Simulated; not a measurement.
# Cd2C, r2SCAN: a self-consistent calculation at fixed positions

Program: an electronic-structure code (development build), plane waves with its own PAW datasets. The cell is a known structure type with other elements put in, at an estimated volume. It was generated, and needn't be a real material.

## Input

Lengths are in Å, energies in eV and positions fractional. Keys for the starting density, mixing and convergence are left out.

```yaml
crystal:
  lattice:
    - [0.0, 2.901014, 2.901014]
    - [2.901014, 0.0, 2.901014]
    - [2.901014, 2.901014, 0.0]
  atoms:
    - { symbol: Cd, position: [0.25, 0.25, 0.25] }
    - { symbol: Cd, position: [0.75, 0.75, 0.75] }
    - { symbol: C, position: [0.0, 0.0, 0.0] }
kpoints:
  mp_grid: { grid: [5, 5, 5], shift: [0.0, 0.0, 0.0] }
magnetization:
  spin_polarized: false
scf:
  occupations: { method: fermi_dirac }
  lower_state_search: "off"
hamiltonian:
  pseudopotentials: { kind: paw }
  xc: r2scan
basis:
  ecutwfc: 500
```

## Result

- Free energy: -16784.7661 eV per cell, -5594.9220 eV per atom (its zero depends on the PAW datasets)
- Energy extrapolated to zero smearing: -16784.7520 eV per cell
- Valence electrons: 44
- k-points at the start of the run: 10
- Spin: not polarised

Electrons near each atom are the smooth valence density's integral over a sphere (radii in Å: Cd 1.40, C 1.06). The spheres may overlap, only waves up to 11 Å⁻¹ are summed, and the values aren't ionic charges.

| Atom | Electrons |
|---|---|
| Cd 1 | 18.82 |
| Cd 2 | 18.82 |
| C 3 | 3.47 |

Long-wave Fourier components of the smooth valence density, as its integral over the cell times exp(-iG·r), in electrons:

| h k l | d, Å | Re | Im |
|---|---|---|---|
| 1 1 1 | 3.350 | 2.70 | 0.00 |
| 0 0 1 | 3.350 | 2.70 | 0.00 |
| 0 1 0 | 3.350 | 2.70 | 0.00 |
| 1 0 0 | 3.350 | 2.70 | 0.00 |
| 0 1 1 | 2.901 | -24.0 | 0.00 |
| 1 0 1 | 2.901 | -24.0 | 0.00 |
| 1 1 0 | 2.901 | -24.0 | 0.00 |
| 1 1 2 | 2.051 | 20.3 | 0.00 |
| 1 2 1 | 2.051 | 20.3 | 0.00 |
| 1 -1 0 | 2.051 | 20.3 | 0.00 |
| 2 1 1 | 2.051 | 20.3 | 0.00 |
| 0 1 -1 | 2.051 | 20.3 | 0.00 |
| 1 0 -1 | 2.051 | 20.3 | 0.00 |
| 0 1 2 | 1.749 | 0.69 | 0.00 |

This state isn't known to be the ground state.
